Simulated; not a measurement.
# AmO2, r2SCAN +U with spin-orbit coupling: a self-consistent calculation at fixed positions

Program: an electronic-structure code (development build), plane waves with its own PAW datasets. The cell is a known structure type with other elements put in, at an estimated volume, with no exact symmetry. It was generated, and needn't be a real material.

## Input

Lengths are in Å, energies in eV and positions fractional. Keys for the starting density, mixing and convergence are left out.

```yaml
crystal:
  lattice:
    - [0.0, 2.70105296, 2.70105296]
    - [2.70105296, 0.0, 2.70105296]
    - [2.70105296, 2.70105296, 0.0]
  atoms:
    - { symbol: Am, position: [0.015617536, 0.000119361, 0.996720069] }
    - { symbol: O, position: [0.240975139, 0.267109624, 0.259308661] }
    - { symbol: O, position: [0.747436752, 0.752632354, 0.741630423] }
kpoints:
  mp_grid: { grid: [6, 6, 6], shift: [0.0, 0.0, 0.0] }
magnetization:
  noncollinear: true
  spin_orbit: true
scf:
  occupations: { method: gaussian, width: 0.0992 }
hamiltonian:
  pseudopotentials: { kind: paw_fr }
  xc: r2scan
  hubbard:
    projectors: all-electron-ortho-atomic
    sites: [{ species: Am, l: f, u_eff: 4.5 }]
basis:
  ecutwfc: 500
```

## Result

- Free energy: -16730.9504 eV per cell, -5576.9835 eV per atom (its zero depends on the PAW datasets)
- Energy extrapolated to zero smearing: -16730.9435 eV per cell
- Valence electrons: 29
- k-points at the start of the run: 112
- Spin: spinor wavefunctions, with every site's spin moment under 0.01 μB

Electrons near each atom are the smooth valence density's integral over a sphere (radii in Å: Am 1.40, O 0.95). The spheres may overlap, only waves up to 11 Å⁻¹ are summed, and the values aren't ionic charges.

| Atom | Electrons |
|---|---|
| Am 1 | 14.27 |
| O 2 | 5.75 |
| O 3 | 5.75 |

Eigenvalues of the Hubbard occupation matrices (spin and orbital together):

- Am 1 5f: 0.03 0.03 0.04 0.04 0.04 0.04 0.11 0.11 0.74 0.74 0.98 0.98 0.99 0.99

Long-wave Fourier components of the smooth valence density, as the integral over the cell of the density times exp(-iG·r), in electrons:

| h k l | d, Å | Re | Im |
|---|---|---|---|
| 0 0 1 | 3.119 | 8.35 | 0.18 |
| 0 1 0 | 3.119 | 8.44 | 0.02 |
| 1 0 0 | 3.119 | 9.02 | -0.85 |
| 1 1 1 | 3.119 | 9.60 | -0.71 |
| 0 1 1 | 2.701 | -0.93 | 0.70 |
| 1 0 1 | 2.701 | -1.02 | -0.86 |
| 1 1 0 | 2.701 | -1.04 | -0.52 |
| 0 1 -1 | 1.910 | 9.84 | -0.43 |
| 1 0 -1 | 1.910 | 9.72 | -0.26 |
| 1 1 2 | 1.910 | 9.71 | -0.41 |
| 1 2 1 | 1.910 | 9.68 | -0.83 |
| 1 -1 0 | 1.910 | 9.71 | 0.16 |
| 2 1 1 | 1.910 | 9.73 | -0.67 |
| 0 1 2 | 1.629 | 3.33 | 0.06 |

A later search on this cell and these settings reached a state 1122 meV per atom lower, so the state above isn't the ground state. An open f shell has many self-consistent states, and a run often ends in a higher one.
